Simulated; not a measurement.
# Sc6B8, PBE: a self-consistent calculation at fixed positions

Program: an electronic-structure code (development build), plane waves with its own PAW datasets. The cell is a known structure type with other elements put in, then strained and with its atoms displaced. It was generated, and needn't be a real material.

## Input

Lengths are in Å, energies in eV and positions fractional. Keys for the starting density, mixing and convergence are left out.

```yaml
crystal:
  lattice:
    - [3.386418, -0.013117, -0.022942]
    - [1.750887, -14.688366, 0.068483]
    - [0.021985, 0.017425, -3.18776]
  atoms:
    - { symbol: Sc, position: [0.18419, 0.581134, 0.730372] }
    - { symbol: Sc, position: [0.776235, 0.423194, 0.228875] }
    - { symbol: B, position: [0.993906, 0.024794, 0.738342] }
    - { symbol: B, position: [0.012547, 0.967318, 0.283829] }
    - { symbol: Sc, position: [0.635393, 0.727242, 0.259556] }
    - { symbol: Sc, position: [0.373469, 0.272217, 0.762796] }
    - { symbol: Sc, position: [0.532147, 0.90654, 0.764151] }
    - { symbol: Sc, position: [0.451227, 0.096525, 0.227472] }
    - { symbol: B, position: [0.905934, 0.157373, 0.748459] }
    - { symbol: B, position: [0.105561, 0.835563, 0.243446] }
    - { symbol: B, position: [0.094181, 0.781918, 0.756419] }
    - { symbol: B, position: [0.885476, 0.22343, 0.25215] }
    - { symbol: B, position: [0.701335, 0.577809, 0.247888] }
    - { symbol: B, position: [0.284667, 0.421262, 0.716605] }
kpoints:
  mp_grid: { grid: [5, 2, 6], shift: [0.5, 0.5, 0.0] }
magnetization:
  spin_polarized: false
scf:
  occupations: { method: fermi_dirac }
  lower_state_search: "off"
hamiltonian:
  pseudopotentials: { kind: paw }
  xc: pbe
basis:
  ecutwfc: 420
```

## Result

- Free energy: -14067.0601 eV per cell, -1004.7900 eV per atom (its zero depends on the PAW datasets)
- Energy extrapolated to zero smearing: -14066.9245 eV per cell
- Valence electrons: 90
- k-points at the start of the run: 30
- Spin: not polarised

Electrons near each atom are the smooth valence density's integral over a sphere (radii in Å: Sc 1.40, B 1.15). The spheres may overlap, only waves up to 11 Å⁻¹ are summed, and the values aren't ionic charges.

| Atom | Electrons |
|---|---|
| Sc 1 | 9.98 |
| Sc 2 | 10.00 |
| B 3 | 3.16 |
| B 4 | 3.16 |
| Sc 5 | 10.06 |
| Sc 6 | 10.04 |
| Sc 7 | 10.02 |
| Sc 8 | 9.96 |
| B 9 | 3.10 |
| B 10 | 3.22 |
| B 11 | 3.11 |
| B 12 | 3.01 |
| B 13 | 2.90 |
| B 14 | 2.87 |

Long-wave Fourier components of the smooth valence density, as its integral over the cell times exp(-iG·r), in electrons:

| h k l | d, Å | Re | Im |
|---|---|---|---|
| 0 1 0 | 14.681 | 0.59 | 0.26 |
| 0 2 0 | 7.340 | -0.25 | -0.17 |
| 0 3 0 | 4.894 | -1.57 | 0.33 |
| 0 4 0 | 3.670 | -2.44 | 0.70 |
| 1 1 0 | 3.367 | -11.1 | 0.03 |
| 1 0 0 | 3.361 | -11.4 | 0.03 |
| 1 2 0 | 3.208 | -1.05 | -1.25 |
| 1 -1 0 | 3.192 | -3.71 | -2.41 |
| 0 0 1 | 3.187 | 1.03 | 0.04 |
| 0 1 -1 | 3.122 | 0.10 | -2.07 |
| 0 1 1 | 3.108 | 1.99 | -1.22 |
| 1 3 0 | 2.943 | 11.3 | 0.74 |
| 0 5 0 | 2.936 | -3.37 | 0.05 |
| 0 2 -1 | 2.936 | 4.33 | 0.86 |

This state isn't known to be the ground state.
